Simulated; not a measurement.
# NiC2N2S2, r2SCAN: a self-consistent calculation at fixed positions

Program: an electronic-structure code (development build), plane waves with its own PAW datasets. The cell is a known structure type with other elements put in, at an estimated volume. It was generated, and needn't be a real material.

## Input

Lengths are in Å, energies in eV and positions fractional. Keys for the starting density, mixing and convergence are left out.

```yaml
crystal:
  lattice:
    - [0.0, 3.76214572, 0.0]
    - [5.35072299, -1.88107236, 0.0]
    - [1.70207739, 0.0, -5.99027097]
  atoms:
    - { symbol: Ni, position: [0.0, 0.0, 0.0] }
    - { symbol: C, position: [0.76443, 0.52886, 0.78138] }
    - { symbol: C, position: [0.23557, 0.47114, 0.21862] }
    - { symbol: "N", position: [0.86195, 0.7239, 0.82706] }
    - { symbol: "N", position: [0.13805, 0.2761, 0.17294] }
    - { symbol: S, position: [0.61852, 0.23704, 0.73194] }
    - { symbol: S, position: [0.38148, 0.76296, 0.26806] }
kpoints:
  mp_grid: { grid: [5, 4, 3], shift: [0.0, 0.0, 0.5] }
magnetization:
  spin_polarized: true
scf:
  occupations: { method: fermi_dirac, width: 0.0276 }
hamiltonian:
  pseudopotentials: { kind: paw }
  xc: r2scan
basis:
  ecutwfc: 500
```

## Result

- Free energy: -8928.9150 eV per cell, -1275.5593 eV per atom (its zero depends on the PAW datasets)
- Energy extrapolated to zero smearing: -8928.9150 eV per cell
- Valence electrons: 48
- k-points at the start of the run: 31
- Spin: collinear
- Total spin moment of the cell: about 2.0 μB

Electrons near each atom are the smooth valence density's integral over a sphere (radii in Å: Ni 1.38, C 1.06, N 1.02, S 1.32). The spheres may overlap, only waves up to 11 Å⁻¹ are summed, and the values aren't ionic charges. The spin moments are the program's own, from other spheres that don't overlap.

| Atom | Electrons | Spin moment, μB |
|---|---|---|
| Ni 1 | 17.22 | 1.53 |
| C 2 | 4.85 | -0.01 |
| C 3 | 4.85 | -0.01 |
| N 4 | 5.38 | 0.04 |
| N 5 | 5.38 | 0.04 |
| S 6 | 5.60 | 0.06 |
| S 7 | 5.60 | 0.06 |

Long-wave Fourier components of the smooth valence density, as its integral over the cell times exp(-iG·r), in electrons:

| h k l | d, Å | Re | Im |
|---|---|---|---|
| 0 0 1 | 5.990 | 20.9 | 0.00 |
| 0 1 0 | 5.147 | 9.02 | 0.00 |
| 0 1 1 | 4.570 | 13.5 | 0.00 |
| 1 -1 0 | 3.534 | 15.0 | 0.00 |
| 1 0 0 | 3.534 | 15.0 | 0.00 |
| 0 1 -1 | 3.464 | 13.8 | 0.00 |
| 1 0 1 | 3.177 | 3.35 | 0.00 |
| 1 -1 -1 | 3.177 | 3.35 | 0.00 |
| 0 0 2 | 2.995 | 0.73 | 0.00 |
| 0 1 2 | 2.965 | 10.7 | 0.00 |
| 1 0 -1 | 2.926 | 27.6 | 0.00 |
| 1 -1 1 | 2.926 | 27.6 | 0.00 |
| 0 2 1 | 2.641 | 15.0 | 0.00 |
| 0 2 0 | 2.574 | 6.26 | 0.00 |

This state isn't known to be the ground state.
